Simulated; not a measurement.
# HgAs2O6, r2SCAN: a self-consistent calculation at fixed positions

Program: an electronic-structure code (development build), plane waves with its own PAW datasets. The cell is a slab in vacuum. It was generated, and needn't be a real material.

## Input

Lengths are in Å, energies in eV and positions fractional. Keys for the starting density, mixing and convergence are left out.

```yaml
crystal:
  lattice:
    - [4.766509, 0.0, 0.0]
    - [0.012384, 4.881814, 0.0]
    - [0.0, 0.0, 20.33191684]
  atoms:
    - { symbol: Hg, position: [0.734098, 0.03101, 0.49707829] }
    - { symbol: As, position: [0.282139, 0.471798, 0.42603908] }
    - { symbol: As, position: [0.253912, 0.474343, 0.56293565] }
    - { symbol: O, position: [0.344429, 0.264129, 0.4947002] }
    - { symbol: O, position: [0.940831, 0.277025, 0.58193809] }
    - { symbol: O, position: [0.918764, 0.342883, 0.42143119] }
    - { symbol: O, position: [0.593783, 0.649702, 0.41806191] }
    - { symbol: O, position: [0.149382, 0.714675, 0.49667797] }
    - { symbol: O, position: [0.543106, 0.700759, 0.57123015] }
kpoints:
  mp_grid: { grid: [4, 4, 1], shift: [0.5, 0.5, 0.0] }
magnetization:
  spin_polarized: false
scf:
  occupations: { method: fermi_dirac }
  lower_state_search: "off"
hamiltonian:
  pseudopotentials: { kind: paw }
  xc: r2scan
efield:
  axis: 3
  dipole_correction: true
basis:
  ecutwfc: 500
```

## Result

- Free energy: -26955.6289 eV per cell, -2995.0699 eV per atom (its zero depends on the PAW datasets)
- Energy extrapolated to zero smearing: -26955.6056 eV per cell
- Valence electrons: 86
- k-points at the start of the run: 8
- Spin: not polarised

Electrons near each atom are the smooth valence density's integral over a sphere (radii in Å: Hg 1.40, As 1.40, O 0.95). The spheres may overlap, only waves up to 11 Å⁻¹ are summed, and the values aren't ionic charges.

| Atom | Electrons |
|---|---|
| Hg 1 | 18.37 |
| As 2 | 15.40 |
| As 3 | 15.39 |
| O 4 | 5.91 |
| O 5 | 5.55 |
| O 6 | 5.52 |
| O 7 | 5.59 |
| O 8 | 5.70 |
| O 9 | 5.58 |

Long-wave Fourier components of the smooth valence density, as its integral over the cell times exp(-iG·r), in electrons:

| h k l | d, Å | Re | Im |
|---|---|---|---|
| 0 0 1 | 20.332 | -79.5 | -1.84 |
| 0 0 2 | 10.166 | 62.2 | 2.91 |
| 0 0 3 | 6.777 | -38.7 | -2.79 |
| 0 0 4 | 5.083 | 15.2 | 1.57 |
| 0 1 0 | 4.882 | -18.6 | -7.60 |
| 1 0 0 | 4.766 | -4.03 | -7.54 |
| 0 1 1 | 4.747 | 15.3 | 9.33 |
| 0 1 -1 | 4.747 | 15.2 | 4.68 |
| 1 0 1 | 4.641 | 4.37 | 7.72 |
| 1 0 -1 | 4.641 | 3.31 | 5.27 |
| 0 1 2 | 4.401 | -6.08 | -9.03 |
| 0 1 -2 | 4.401 | -6.22 | -1.75 |
| 1 0 2 | 4.316 | -4.43 | -5.52 |
| 1 0 -2 | 4.316 | -2.18 | -1.61 |

This state isn't known to be the ground state.
